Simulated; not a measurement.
# CuCd2P2O8, r2SCAN: a self-consistent calculation at fixed positions

Program: an electronic-structure code (development build), plane waves with its own PAW datasets. The cell is a slab in vacuum. It was generated, and needn't be a real material.

## Input

Lengths are in Å, energies in eV and positions fractional. Keys for the starting density, mixing and convergence are left out.

```yaml
crystal:
  lattice:
    - [6.826604, 0.0, 0.0]
    - [0.265109, 4.828011, 0.0]
    - [0.0, 0.0, 20.99676575]
  atoms:
    - { symbol: Cu, position: [0.105585, 0.187818, 0.49949688] }
    - { symbol: Cd, position: [0.477485, 0.584098, 0.56918614] }
    - { symbol: Cd, position: [0.733698, 0.774301, 0.43407823] }
    - { symbol: P, position: [0.971479, 0.682184, 0.57842734] }
    - { symbol: P, position: [0.252489, 0.694331, 0.42154658] }
    - { symbol: O, position: [0.508421, 0.117111, 0.59517575] }
    - { symbol: O, position: [0.702087, 0.249063, 0.40482425] }
    - { symbol: O, position: [0.206602, 0.381996, 0.42742918] }
    - { symbol: O, position: [0.00606, 0.980252, 0.57432584] }
    - { symbol: O, position: [0.142827, 0.48843, 0.55262199] }
    - { symbol: O, position: [0.059982, 0.871739, 0.44830096] }
    - { symbol: O, position: [0.790357, 0.599093, 0.53144144] }
    - { symbol: O, position: [0.426617, 0.746763, 0.46842647] }
kpoints:
  mp_grid: { grid: [3, 4, 1], shift: [0.0, 0.5, 0.0] }
magnetization:
  spin_polarized: false
scf:
  occupations: { method: fermi_dirac }
  lower_state_search: "off"
hamiltonian:
  pseudopotentials: { kind: paw }
  xc: r2scan
efield:
  axis: 3
  dipole_correction: true
  amplitude: -0.162
basis:
  ecutwfc: 500
```

## Result

- Free energy: -29224.1754 eV per cell, -2248.0135 eV per atom (its zero depends on the PAW datasets)
- Energy extrapolated to zero smearing: -29223.9425 eV per cell
- Valence electrons: 117
- k-points at the start of the run: 6
- Spin: not polarised

Electrons near each atom are the smooth valence density's integral over a sphere (radii in Å: Cu 1.40, Cd 1.40, P 1.39, O 0.95). The spheres may overlap, only waves up to 11 Å⁻¹ are summed, and the values aren't ionic charges.

| Atom | Electrons |
|---|---|
| Cu 1 | 19.03 |
| Cd 2 | 18.47 |
| Cd 3 | 18.50 |
| P 4 | 7.96 |
| P 5 | 7.47 |
| O 6 | 5.33 |
| O 7 | 5.30 |
| O 8 | 5.81 |
| O 9 | 5.90 |
| O 10 | 5.89 |
| O 11 | 5.81 |
| O 12 | 5.77 |
| O 13 | 5.85 |

Long-wave Fourier components of the smooth valence density, as the integral over the cell of the density times exp(-iG·r), in electrons:

| h k l | d, Å | Re | Im |
|---|---|---|---|
| 0 0 1 | 20.997 | -107 | 0.42 |
| 0 0 2 | 10.498 | 80.3 | -0.57 |
| 0 0 3 | 6.999 | -44.6 | 0.27 |
| 1 0 0 | 6.816 | 2.82 | -2.06 |
| 1 0 1 | 6.483 | 1.57 | -1.58 |
| 1 0 -1 | 6.483 | -10.2 | 7.72 |
| 1 0 2 | 5.717 | -1.97 | 2.25 |
| 1 0 -2 | 5.717 | 18.4 | -13.7 |
| 0 0 4 | 5.249 | 9.55 | 0.42 |
| 1 0 3 | 4.883 | -1.31 | 0.03 |
| 1 0 -3 | 4.883 | -24.8 | 18.2 |
| 0 1 0 | 4.828 | -8.33 | 14.7 |
| 0 1 1 | 4.705 | 9.51 | -17.6 |
| 0 1 -1 | 4.705 | 5.66 | -8.87 |

This state isn't known to be the ground state.
